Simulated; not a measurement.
# Ga2Si2N6, PBE0: a self-consistent calculation at fixed positions

Program: an electronic-structure code (development build), plane waves with its own PAW datasets. The cell is a known structure type with other elements put in, then strained and with its atoms displaced. It was generated, and needn't be a real material.

## Input

Lengths are in Å, energies in eV and positions fractional. Keys for the starting density, mixing and convergence are left out.

```yaml
crystal:
  lattice:
    - [2.514594, 4.275026, 0.089656]
    - [-2.462378, 4.244879, 0.08723]
    - [-0.014894, -2.73422, 5.147518]
  atoms:
    - { symbol: Ga, position: [0.980423, 0.012415, 0.994933] }
    - { symbol: Ga, position: [0.500596, 0.484208, 0.501858] }
    - { symbol: Si, position: [0.260578, 0.233025, 0.751552] }
    - { symbol: Si, position: [0.750013, 0.767831, 0.258899] }
    - { symbol: "N", position: [0.583536, 0.930264, 0.749401] }
    - { symbol: "N", position: [0.258232, 0.562669, 0.75394] }
    - { symbol: "N", position: [0.946232, 0.238706, 0.747359] }
    - { symbol: "N", position: [0.465136, 0.033331, 0.240751] }
    - { symbol: "N", position: [0.754851, 0.45173, 0.261886] }
    - { symbol: "N", position: [0.025382, 0.764843, 0.250747] }
kpoints:
  mp_grid: { grid: [3, 3, 2], shift: [0, 0, 0] }
magnetization:
  spin_polarized: false
scf:
  occupations: { method: fermi_dirac, width: 0.0435 }
hamiltonian:
  pseudopotentials: { kind: paw }
  xc: pbe0
basis:
  ecutwfc: 420
```

## Result

The hybrid ran on the mesh above. Its free energy and density were then corrected to a 4×4×4 mesh, by adding the change that a PBE run showed between the two meshes.

- Free energy: -11130.1239 eV per cell, -1113.0124 eV per atom (its zero depends on the PAW datasets)
- Valence electrons: 64
- k-points at the start of the run: 10
- Spin: not polarised

Electrons near each atom are the smooth valence density's integral over a sphere (radii in Å: Ga 1.40, Si 1.40, N 1.02). The spheres may overlap, only waves up to 11 Å⁻¹ are summed, and the values aren't ionic charges.

| Atom | Electrons |
|---|---|
| Ga 1 | 12.18 |
| Ga 2 | 12.08 |
| Si 3 | 6.52 |
| Si 4 | 8.31 |
| N 5 | 5.01 |
| N 6 | 4.95 |
| N 7 | 5.04 |
| N 8 | 5.19 |
| N 9 | 4.98 |
| N 10 | 5.19 |

Long-wave Fourier components of the smooth valence density, as its integral over the cell times exp(-iG·r), in electrons:

| h k l | d, Å | Re | Im |
|---|---|---|---|
| 0 0 1 | 5.203 | -0.18 | 0.40 |
| 1 0 0 | 4.186 | 0.10 | 3.29 |
| 0 1 0 | 4.144 | 1.23 | -0.47 |
| 1 1 -1 | 4.065 | -0.23 | -1.91 |
| 1 1 0 | 3.804 | 14.0 | 1.84 |
| 1 0 -1 | 3.746 | 13.2 | 0.59 |
| 0 1 -1 | 3.717 | 14.1 | 0.37 |
| 1 0 1 | 2.927 | 22.0 | 0.65 |
| 0 1 1 | 2.911 | 22.3 | 0.11 |
| 1 1 -2 | 2.820 | 21.2 | -0.01 |
| 0 0 2 | 2.602 | -3.05 | 0.57 |
| 1 1 1 | 2.568 | -0.20 | 1.30 |
| 1 0 -2 | 2.505 | 0.19 | -1.32 |
| 0 1 -2 | 2.497 | -0.62 | -2.28 |

This state isn't known to be the ground state.
